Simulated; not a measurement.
# Cu4Si4Ce2, PBE +U: a self-consistent calculation at fixed positions

Program: an electronic-structure code (development build), plane waves with its own PAW datasets. The cell is a known structure type with other elements put in, at an estimated volume. It was generated, and needn't be a real material.

## Input

Lengths are in Å, energies in eV and positions fractional. Keys for the starting density, mixing and convergence are left out.

```yaml
crystal:
  lattice:
    - [4.12280118, 0.0, 0.0]
    - [0.0, 8.24560236, 0.0]
    - [0.0, 0.0, 5.59245756]
  atoms:
    - { symbol: Cu, position: [0.0, 0.25, 0.5], spin: 1.0 }
    - { symbol: Cu, position: [0.0, 0.75, 0.5], spin: -1.0 }
    - { symbol: Cu, position: [0.5, 0.0, 0.5], spin: 1.0 }
    - { symbol: Cu, position: [0.5, 0.5, 0.5], spin: -1.0 }
    - { symbol: Si, position: [0.5, 0.25, 0.24], spin: 0.0 }
    - { symbol: Si, position: [0.5, 0.75, 0.24], spin: 0.0 }
    - { symbol: Si, position: [0.5, 0.25, 0.76], spin: 0.0 }
    - { symbol: Si, position: [0.5, 0.75, 0.76], spin: 0.0 }
    - { symbol: Ce, position: [0.0, 0.0, 0.0], spin: 1.0 }
    - { symbol: Ce, position: [0.0, 0.5, 0.0], spin: -1.0 }
kpoints:
  mp_grid: { grid: [5, 3, 3], shift: [0.0, 0.0, 0.0] }
magnetization:
  spin_polarized: true
scf:
  occupations: { method: gaussian, width: 0.1928 }
hamiltonian:
  pseudopotentials: { kind: paw }
  xc: pbe
  hubbard:
    projectors: all-electron-ortho-atomic
    sites:
      - { species: Ce, l: f, u_eff: 4.64 }
      - { species: Cu, l: d, u_eff: 1.2 }
basis:
  ecutwfc: 420
```

## Result

- Free energy: -42197.3549 eV per cell, -4219.7355 eV per atom (its zero depends on the PAW datasets)
- Energy extrapolated to zero smearing: -42197.3136 eV per cell
- Valence electrons: 116
- k-points at the start of the run: 12
- Spin: collinear
- Total spin moment of the cell: about 0.0 μB

Electrons near each atom are the smooth valence density's integral over a sphere (radii in Å: Cu 1.40, Si 1.40, Ce 1.40). The spheres may overlap, only waves up to 11 Å⁻¹ are summed, and the values aren't ionic charges. The spin moments are the program's own, from other spheres that don't overlap.

| Atom | Electrons | Spin moment, μB |
|---|---|---|
| Cu 1 | 18.47 | 0.00 |
| Cu 2 | 18.47 | 0.00 |
| Cu 3 | 18.47 | 0.00 |
| Cu 4 | 18.47 | 0.00 |
| Si 5 | 3.31 | 0.00 |
| Si 6 | 3.31 | 0.00 |
| Si 7 | 3.31 | 0.00 |
| Si 8 | 3.31 | 0.00 |
| Ce 9 | 9.28 | 0.98 |
| Ce 10 | 9.28 | -0.98 |

Long-wave Fourier components of the smooth valence density, as its integral over the cell times exp(-iG·r), in electrons:

| h k l | d, Å | Re | Im |
|---|---|---|---|
| 0 0 1 | 5.593 | -51.5 | 0.00 |
| 0 2 0 | 4.123 | 5.67 | 0.00 |
| 1 0 0 | 4.123 | 5.67 | 0.00 |
| 0 2 1 | 3.318 | 10.2 | 0.00 |
| 0 2 -1 | 3.318 | 10.2 | 0.00 |
| 1 0 1 | 3.318 | 10.2 | 0.00 |
| 1 0 -1 | 3.318 | 10.2 | 0.00 |
| 1 2 0 | 2.915 | -45.2 | 0.00 |
| 1 -2 0 | 2.915 | -45.2 | 0.00 |
| 0 0 2 | 2.796 | 60.8 | 0.00 |
| 1 2 1 | 2.585 | 60.9 | 0.00 |
| 1 2 -1 | 2.585 | 60.9 | 0.00 |
| 1 -2 1 | 2.585 | 60.9 | 0.00 |
| 1 -2 -1 | 2.585 | 60.9 | 0.00 |

This state isn't known to be the ground state. An open f shell has many self-consistent states, and a run often ends in a higher one.
